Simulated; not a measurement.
# Nb2Br8, PBE: a self-consistent calculation at fixed positions

Program: an electronic-structure code (development build), plane waves with its own PAW datasets. The cell is strained, with displaced atoms. It was generated, and needn't be a real material.

## Input

Lengths are in Å, energies in eV and positions fractional. Keys for the starting density, mixing and convergence are left out.

```yaml
crystal:
  lattice:
    - [0.002293, 7.241664, 0.034779]
    - [4.102563, -3.596863, 4.475586]
    - [4.807996, 3.599613, -4.778661]
  atoms:
    - { symbol: Nb, position: [0.210331, 0.988228, 0.996721] }
    - { symbol: Nb, position: [0.778925, 0.999658, 0.005632] }
    - { symbol: Br, position: [0.215774, 0.261004, 0.823131] }
    - { symbol: Br, position: [0.786127, 0.74745, 0.17925] }
    - { symbol: Br, position: [0.275949, 0.743914, 0.701511] }
    - { symbol: Br, position: [0.25314, 0.257866, 0.296151] }
    - { symbol: Br, position: [0.712801, 0.247353, 0.299211] }
    - { symbol: Br, position: [0.754191, 0.741159, 0.69286] }
    - { symbol: Br, position: [0.699284, 0.225005, 0.826445] }
    - { symbol: Br, position: [0.294042, 0.774441, 0.177039] }
kpoints:
  mp_grid: { grid: [3, 3, 3], shift: [0.0, 0.5, 0.5] }
magnetization:
  spin_polarized: false
scf:
  occupations: { method: fermi_dirac }
  lower_state_search: "off"
hamiltonian:
  pseudopotentials: { kind: paw }
  xc: pbe
basis:
  ecutwfc: 420
```

## Result

- Free energy: -31378.6747 eV per cell, -3137.8675 eV per atom (its zero depends on the PAW datasets)
- Energy extrapolated to zero smearing: -31378.6668 eV per cell
- Valence electrons: 82
- k-points at the start of the run: 14
- Spin: not polarised

Electrons near each atom are the smooth valence density's integral over a sphere (radii in Å: Nb 1.40, Br 1.40). The spheres may overlap, only waves up to 11 Å⁻¹ are summed, and the values aren't ionic charges.

| Atom | Electrons |
|---|---|
| Nb 1 | 11.19 |
| Nb 2 | 11.17 |
| Br 3 | 6.10 |
| Br 4 | 6.17 |
| Br 5 | 6.08 |
| Br 6 | 6.05 |
| Br 7 | 6.08 |
| Br 8 | 6.04 |
| Br 9 | 6.06 |
| Br 10 | 6.07 |

Long-wave Fourier components of the smooth valence density, as its integral over the cell times exp(-iG·r), in electrons:

| h k l | d, Å | Re | Im |
|---|---|---|---|
| 0 0 1 | 6.784 | 25.2 | -0.35 |
| 0 1 0 | 6.079 | 21.9 | 0.78 |
| 1 0 0 | 5.731 | 1.58 | -0.01 |
| 1 -1 1 | 5.677 | 1.02 | -0.07 |
| 1 0 1 | 5.612 | 5.08 | 0.11 |
| 1 -1 0 | 5.603 | 3.57 | -0.38 |
| 0 1 -1 | 4.630 | 20.8 | 0.89 |
| 0 1 1 | 4.431 | 17.5 | -0.35 |
| 1 0 -1 | 3.712 | 3.25 | -0.39 |
| 1 -1 2 | 3.685 | 3.78 | -0.39 |
| 1 -1 -1 | 3.624 | 3.88 | 0.21 |
| 2 -1 1 | 3.621 | -14.0 | -0.24 |
| 1 0 2 | 3.615 | 6.10 | 0.10 |
| 1 1 0 | 3.468 | 3.19 | 1.23 |

This state isn't known to be the ground state.
